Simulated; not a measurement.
# W2Mg2, revPBE: a self-consistent calculation at fixed positions

Program: an electronic-structure code (development build), plane waves with its own PAW datasets. The cell is strained, with displaced atoms. It was generated, and needn't be a real material.

## Input

Lengths are in Å, energies in eV and positions fractional. Keys for the starting density, mixing and convergence are left out.

```yaml
crystal:
  lattice:
    - [4.582758, -0.200376, 0.030418]
    - [-0.242335, 5.39798, -0.014489]
    - [0.059728, -0.013808, 5.248335]
  atoms:
    - { symbol: W, position: [0.94569, 0.180436, 0.222096] }
    - { symbol: W, position: [0.08928, 0.847721, 0.707464] }
    - { symbol: Mg, position: [0.517784, 0.657906, 0.283519] }
    - { symbol: Mg, position: [0.516353, 0.30559, 0.755276] }
kpoints:
  mp_grid: { grid: [4, 4, 4], shift: [0.5, 0.0, 0.0] }
magnetization:
  spin_polarized: false
scf:
  occupations: { method: methfessel_paxton, width: 0.2665 }
  lower_state_search: "off"
hamiltonian:
  pseudopotentials: { kind: paw }
  xc: revpbe
basis:
  ecutwfc: 420
```

## Result

- Free energy: -24629.4525 eV per cell, -6157.3631 eV per atom (its zero depends on the PAW datasets)
- Energy extrapolated to zero smearing: -24629.4618 eV per cell
- Valence electrons: 48
- k-points at the start of the run: 32
- Spin: not polarised

Electrons near each atom are the smooth valence density's integral over a sphere (radii in Å: W 1.40, Mg 1.40). The spheres may overlap, only waves up to 11 Å⁻¹ are summed, and the values aren't ionic charges.

| Atom | Electrons |
|---|---|
| W 1 | 11.74 |
| W 2 | 11.76 |
| Mg 3 | 8.66 |
| Mg 4 | 8.67 |

Long-wave Fourier components of the smooth valence density, as its integral over the cell times exp(-iG·r), in electrons:

| h k l | d, Å | Re | Im |
|---|---|---|---|
| 0 1 0 | 5.382 | 3.59 | -1.90 |
| 0 0 1 | 5.248 | -2.54 | -0.04 |
| 1 0 0 | 4.569 | 2.03 | -0.28 |
| 0 1 -1 | 3.765 | 1.51 | -7.74 |
| 0 1 1 | 3.749 | -1.27 | -2.20 |
| 1 -1 0 | 3.646 | 8.15 | -1.57 |
| 1 0 1 | 3.476 | 7.89 | 0.43 |
| 1 0 -1 | 3.416 | -6.15 | 2.60 |
| 1 1 0 | 3.340 | 19.6 | -2.60 |
| 1 -1 1 | 3.018 | 25.2 | -1.21 |
| 1 -1 -1 | 2.970 | -26.6 | 4.64 |
| 1 1 1 | 2.831 | -20.6 | 1.26 |
| 1 1 -1 | 2.805 | 17.7 | -1.23 |
| 0 2 0 | 2.691 | -13.8 | -0.76 |

This state isn't known to be the ground state.
